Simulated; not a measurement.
# HgCl2I4, a composed functional: a self-consistent calculation at fixed positions

Program: an electronic-structure code (development build), plane waves with its own PAW datasets. The cell is a known structure type with other elements put in, at an estimated volume. It was generated, and needn't be a real material.

## Input

Lengths are in Å, energies in eV and positions fractional. Keys for the starting density, mixing and convergence are left out.

```yaml
crystal:
  lattice:
    - [0.0, 6.424056, 0.0]
    - [6.424056, 0.0, 0.0]
    - [3.212028, 3.212028, -6.423548]
  atoms:
    - { symbol: Hg, position: [0.0, 0.0, 0.0] }
    - { symbol: Cl, position: [0.5, 0.5, 0.0] }
    - { symbol: I, position: [0.37, 0.39, 0.74] }
    - { symbol: I, position: [0.61, 0.11, 0.26] }
    - { symbol: I, position: [0.89, 0.87, 0.74] }
    - { symbol: I, position: [0.13, 0.63, 0.26] }
    - { symbol: Cl, position: [0.75, 0.25, 0.5] }
kpoints:
  mp_grid: { grid: [2, 2, 2], shift: [0, 0, 0] }
magnetization:
  spin_polarized: false
scf:
  occupations: { method: fermi_dirac }
hamiltonian:
  pseudopotentials: { kind: paw }
  xc: { preset: r2scan0, exx: 0.158 }
basis:
  ecutwfc: 500
```

## Result

The hybrid ran on the mesh above. Its free energy and density were then corrected to a 3×3×3 mesh, by adding the change that an r2SCAN run showed between the two meshes.

- Free energy: -46101.2992 eV per cell, -6585.8999 eV per atom (its zero depends on the PAW datasets)
- Valence electrons: 102
- k-points at the start of the run: 4
- Spin: not polarised

Electrons near each atom are the smooth valence density's integral over a sphere (radii in Å: Hg 1.40, Cl 1.28, I 1.40). The spheres may overlap, only waves up to 11 Å⁻¹ are summed, and the values aren't ionic charges.

| Atom | Electrons |
|---|---|
| Hg 1 | 18.52 |
| Cl 2 | 6.13 |
| I 3 | 14.99 |
| I 4 | 14.99 |
| I 5 | 14.99 |
| I 6 | 14.99 |
| Cl 7 | 6.11 |

Long-wave Fourier components of the smooth valence density, as its integral over the cell times exp(-iG·r), in electrons:

| h k l | d, Å | Re | Im |
|---|---|---|---|
| 0 0 1 | 6.423 | 14.0 | 0.00 |
| 0 1 0 | 5.746 | 11.5 | -3.09 |
| 0 1 1 | 5.746 | 11.5 | 3.09 |
| 1 0 0 | 5.746 | 11.5 | 3.09 |
| 1 0 1 | 5.746 | 11.5 | -3.09 |
| 1 1 1 | 4.543 | 15.6 | 0.00 |
| 1 -1 0 | 4.543 | 15.6 | 0.00 |
| 1 1 0 | 3.709 | 23.3 | 46.8 |
| 1 1 2 | 3.709 | 23.3 | -46.8 |
| 1 -1 1 | 3.709 | 23.3 | 46.8 |
| 1 -1 -1 | 3.709 | 23.3 | -46.8 |
| 0 1 2 | 3.563 | 9.83 | -5.94 |
| 0 1 -1 | 3.563 | 9.83 | 5.94 |
| 1 0 2 | 3.563 | 9.83 | 5.94 |

This state isn't known to be the ground state.
